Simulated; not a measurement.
# Cr2O7Au4, a composed functional: a self-consistent calculation at fixed positions

Program: an electronic-structure code (development build), plane waves with its own PAW datasets. The cell is a crystal's, with a point defect. It was generated, and needn't be a real material.

## Input

Lengths are in Å, energies in eV and positions fractional. Keys for the starting density, mixing and convergence are left out.

```yaml
crystal:
  lattice:
    - [0.000266, 4.54634, 4.444325]
    - [4.616085, -0.069972, 4.514562]
    - [4.602716, 4.603208, -0.056603]
  atoms:
    - { symbol: Cr, position: [0.987721, 0.017762, 0.995769] }
    - { symbol: Cr, position: [0.241958, 0.228033, 0.250256] }
    - { symbol: O, position: [0.393966, 0.374289, 0.372267] }
    - { symbol: O, position: [0.344965, 0.902758, 0.886582] }
    - { symbol: O, position: [0.377043, 0.368684, 0.879744] }
    - { symbol: O, position: [0.861253, 0.376471, 0.87567] }
    - { symbol: O, position: [0.909863, 0.331876, 0.390889] }
    - { symbol: O, position: [0.375322, 0.868828, 0.379627] }
    - { symbol: O, position: [0.886842, 0.858272, 0.389729] }
    - { symbol: Au, position: [0.1297, 0.616678, 0.628585] }
    - { symbol: Au, position: [0.619572, 0.636173, 0.127653] }
    - { symbol: Au, position: [0.657477, 0.152057, 0.588525] }
    - { symbol: Au, position: [0.644538, 0.619383, 0.614714] }
kpoints:
  mp_grid: { grid: [4, 4, 4], shift: [0.5, 0.5, 0.5] }
magnetization:
  spin_polarized: false
scf:
  occupations: { method: gaussian, width: 0.0693 }
  lower_state_search: "off"
hamiltonian:
  pseudopotentials: { kind: paw }
  xc:
    exchange: { pbe: { weight: 1.0, kappa: 0.973, mu: 0.2788 } }
    correlation: { pbe: { weight: 1.0, beta: 0.0324 } }
basis:
  ecutwfc: 420
```

## Result

- Free energy: -63938.2415 eV per cell, -4918.3263 eV per atom (its zero depends on the PAW datasets)
- Energy extrapolated to zero smearing: -63938.2261 eV per cell
- Valence electrons: 146
- k-points at the start of the run: 32
- Spin: not polarised

Electrons near each atom are the smooth valence density's integral over a sphere (radii in Å: Cr 1.40, O 0.95, Au 1.40). The spheres may overlap, only waves up to 11 Å⁻¹ are summed, and the values aren't ionic charges.

| Atom | Electrons |
|---|---|
| Cr 1 | 13.38 |
| Cr 2 | 13.87 |
| O 3 | 5.54 |
| O 4 | 5.51 |
| O 5 | 5.53 |
| O 6 | 5.57 |
| O 7 | 5.71 |
| O 8 | 5.58 |
| O 9 | 5.55 |
| Au 10 | 17.73 |
| Au 11 | 17.69 |
| Au 12 | 17.87 |
| Au 13 | 17.73 |

Long-wave Fourier components of the smooth valence density, as its integral over the cell times exp(-iG·r), in electrons:

| h k l | d, Å | Re | Im |
|---|---|---|---|
| 0 1 0 | 5.342 | -14.0 | 2.51 |
| 0 0 1 | 5.321 | -17.9 | 4.07 |
| 1 1 1 | 5.233 | -11.3 | -13.2 |
| 1 0 0 | 5.232 | -9.76 | 9.27 |
| 0 1 1 | 4.609 | 2.78 | -7.95 |
| 1 0 1 | 4.608 | -1.92 | -4.30 |
| 1 1 0 | 4.506 | 4.69 | -8.73 |
| 0 1 -1 | 3.268 | 15.4 | 5.70 |
| 1 -1 0 | 3.264 | 15.3 | 0.35 |
| 1 1 2 | 3.254 | 23.6 | 3.06 |
| 1 2 1 | 3.227 | 23.5 | 4.79 |
| 1 0 -1 | 3.217 | 13.4 | -7.97 |
| 2 1 1 | 3.178 | 22.8 | 2.07 |
| 1 -1 1 | 2.798 | 24.2 | -25.6 |

This state isn't known to be the ground state.
